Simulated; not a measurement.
# V4C4, PBE: a self-consistent calculation at fixed positions

Program: an electronic-structure code (development build), plane waves with its own PAW datasets. The cell is strained, with displaced atoms. It was generated, and needn't be a real material.

## Input

Lengths are in Å, energies in eV and positions fractional. Keys for the starting density, mixing and convergence are left out.

```yaml
crystal:
  lattice:
    - [-2.09264, -0.012027, 2.105008]
    - [2.085236, -4.198639, 2.12166]
    - [2.11477, 4.204118, 2.103084]
  atoms:
    - { symbol: V, position: [0.032845, 0.990449, 0.024783] }
    - { symbol: V, position: [0.010523, 0.5306, 0.539245] }
    - { symbol: V, position: [0.472036, 0.989189, 0.500646] }
    - { symbol: V, position: [0.592026, 0.515213, 0.9953] }
    - { symbol: C, position: [0.036621, 0.247666, 0.751202] }
    - { symbol: C, position: [0.013363, 0.778435, 0.261232] }
    - { symbol: C, position: [0.477529, 0.245402, 0.226602] }
    - { symbol: C, position: [0.479527, 0.74116, 0.762401] }
kpoints:
  mp_grid: { grid: [6, 4, 4], shift: [0.0, 0.0, 0.5] }
magnetization:
  spin_polarized: false
scf:
  occupations: { method: fermi_dirac }
  lower_state_search: "off"
hamiltonian:
  pseudopotentials: { kind: paw }
  xc: pbe
basis:
  ecutwfc: 420
```

## Result

- Free energy: -12655.7090 eV per cell, -1581.9636 eV per atom (its zero depends on the PAW datasets)
- Energy extrapolated to zero smearing: -12655.6486 eV per cell
- Valence electrons: 68
- k-points at the start of the run: 48
- Spin: not polarised

Electrons near each atom are the smooth valence density's integral over a sphere (radii in Å: V 1.40, C 1.06). The spheres may overlap, only waves up to 11 Å⁻¹ are summed, and the values aren't ionic charges.

| Atom | Electrons |
|---|---|
| V 1 | 13.29 |
| V 2 | 12.97 |
| V 3 | 13.07 |
| V 4 | 13.06 |
| C 5 | 3.93 |
| C 6 | 4.13 |
| C 7 | 3.87 |
| C 8 | 4.16 |

Long-wave Fourier components of the smooth valence density, as the integral over the cell of the density times exp(-iG·r), in electrons:

| h k l | d, Å | Re | Im |
|---|---|---|---|
| 0 0 1 | 4.864 | 0.73 | 1.36 |
| 0 1 0 | 4.855 | 0.75 | 4.41 |
| 0 1 -1 | 4.201 | -0.17 | 3.60 |
| 0 1 1 | 2.979 | -0.84 | -5.32 |
| 1 0 0 | 2.968 | 1.28 | -0.58 |
| 1 1 0 | 2.543 | -1.09 | -5.62 |
| 0 1 -2 | 2.537 | 0.73 | 2.11 |
| 1 0 1 | 2.534 | 0.52 | 4.60 |
| 1 0 -1 | 2.534 | 0.53 | 3.89 |
| 0 2 -1 | 2.533 | -1.51 | 0.45 |
| 1 -1 0 | 2.522 | -0.25 | -7.09 |
| 1 1 -1 | 2.433 | 18.9 | -2.63 |
| 0 0 2 | 2.432 | 19.6 | -5.11 |
| 0 2 0 | 2.428 | 20.0 | -1.91 |

This state isn't known to be the ground state.
